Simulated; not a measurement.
# Cr6Ir2, LDA +U: a self-consistent calculation at fixed positions

Program: an electronic-structure code (development build), plane waves with its own PAW datasets. The cell is strained, with displaced atoms. It was generated, and needn't be a real material.

## Input

Lengths are in Å, energies in eV and positions fractional. Keys for the starting density, mixing and convergence are left out.

```yaml
crystal:
  lattice:
    - [4.545635, 0.001807, -0.016245]
    - [0.001807, 4.670623, -0.103832]
    - [-0.016245, -0.103832, 4.857009]
  atoms:
    - { symbol: Cr, position: [0.233846, 0.994758, 0.492646], spin: 3, spin_axis: [-0.00334, -0.02137, 0.99977] }
    - { symbol: Cr, position: [0.496615, 0.743646, 0.01733], spin: -3, spin_axis: [-0.00334, -0.02137, 0.99977] }
    - { symbol: Cr, position: [0.754889, 0.997047, 0.509997], spin: 3, spin_axis: [-0.00334, -0.02137, 0.99977] }
    - { symbol: Cr, position: [0.513631, 0.270324, 0.001101], spin: -3, spin_axis: [-0.00334, -0.02137, 0.99977] }
    - { symbol: Cr, position: [0.985483, 0.499092, 0.755555], spin: 3, spin_axis: [-0.00334, -0.02137, 0.99977] }
    - { symbol: Cr, position: [0.983867, 0.501636, 0.273273], spin: -3, spin_axis: [-0.00334, -0.02137, 0.99977] }
    - { symbol: Ir, position: [0.007944, 0.98872, 0.00662], spin: 1, spin_axis: [-0.00334, -0.02137, 0.99977] }
    - { symbol: Ir, position: [0.50967, 0.496248, 0.507914], spin: -1, spin_axis: [-0.00334, -0.02137, 0.99977] }
kpoints:
  mp_grid: { grid: [4, 4, 4], shift: [0.0, 0.0, 0.5] }
magnetization:
  noncollinear: true
  spin_orbit: false
scf:
  occupations: { method: fermi_dirac }
hamiltonian:
  pseudopotentials: { kind: paw }
  xc: lda
  hubbard:
    projectors: all-electron-ortho-atomic
    sites:
      - { species: Cr, l: d, u_eff: 5.23 }
      - { species: Ir, l: d, u_eff: 0.82 }
basis:
  ecutwfc: 420
```

## Result

- Free energy: -43239.7412 eV per cell, -5404.9677 eV per atom (its zero depends on the PAW datasets)
- Energy extrapolated to zero smearing: -43239.6604 eV per cell
- Valence electrons: 118
- k-points at the start of the run: 64
- Spin: spinor wavefunctions
- Total spin moment of the cell: about (0.0, 0.0, 0.0) μB

Electrons near each atom are the smooth valence density's integral over a sphere (radii in Å: Cr 1.40, Ir 1.40). The spheres may overlap, only waves up to 11 Å⁻¹ are summed, and the values aren't ionic charges. The spin moments are the program's own, under a smooth weight round each atom that overlaps its neighbours', so an atom can show some of a neighbour's spin and they needn't add up to the total.

| Atom | Electrons | Spin moment (x, y, z), μB |
|---|---|---|
| Cr 1 | 13.85 | -0.01, -0.07, 3.23 |
| Cr 2 | 13.85 | 0.01, 0.07, -3.26 |
| Cr 3 | 13.88 | 0.01, 0.07, -3.25 |
| Cr 4 | 13.80 | -0.01, -0.07, 3.28 |
| Cr 5 | 13.82 | -0.01, -0.07, 3.30 |
| Cr 6 | 13.84 | 0.01, 0.07, -3.29 |
| Ir 7 | 16.44 | 0.00, 0.00, -0.02 |
| Ir 8 | 16.50 | 0.00, 0.00, -0.02 |

Eigenvalues of the Hubbard occupation matrices (spin and orbital together):

- Cr 1 3d: 0.07 0.09 0.10 0.11 0.12 0.88 0.91 0.92 0.94 0.95
- Cr 2 3d: 0.07 0.09 0.10 0.11 0.11 0.88 0.90 0.92 0.94 0.95
- Cr 3 3d: 0.07 0.09 0.10 0.11 0.12 0.88 0.90 0.92 0.94 0.96
- Cr 4 3d: 0.07 0.09 0.10 0.10 0.11 0.89 0.90 0.92 0.94 0.95
- Cr 5 3d: 0.07 0.09 0.10 0.10 0.11 0.87 0.89 0.92 0.94 0.95
- Cr 6 3d: 0.08 0.09 0.10 0.10 0.11 0.88 0.89 0.91 0.94 0.95
- Ir 7 5d: 0.81 0.82 0.83 0.84 0.84 0.85 0.85 0.86 0.86 0.86
- Ir 8 5d: 0.81 0.81 0.82 0.82 0.85 0.86 0.86 0.86 0.86 0.86

Long-wave Fourier components of the smooth valence density, as its integral over the cell times exp(-iG·r), in electrons:

| h k l | d, Å | Re | Im |
|---|---|---|---|
| 0 0 1 | 4.853 | -1.35 | -0.95 |
| 0 1 0 | 4.667 | -2.00 | 1.39 |
| 1 0 0 | 4.546 | 1.48 | 3.18 |
| 0 1 -1 | 3.440 | 0.26 | 1.46 |
| 1 0 -1 | 3.329 | 0.57 | -0.97 |
| 1 0 1 | 3.306 | -1.62 | -0.49 |
| 0 1 1 | 3.293 | 2.47 | -0.36 |
| 1 1 0 | 3.257 | 6.04 | -2.18 |
| 1 -1 0 | 3.256 | 3.55 | -4.19 |
| 1 1 -1 | 2.750 | 3.92 | 0.56 |
| 1 -1 1 | 2.736 | 0.16 | -0.32 |
| 1 -1 -1 | 2.672 | 0.73 | -0.19 |
| 1 1 1 | 2.662 | 0.33 | 0.28 |
| 0 0 2 | 2.427 | 31.8 | -0.66 |

This state isn't known to be the ground state.
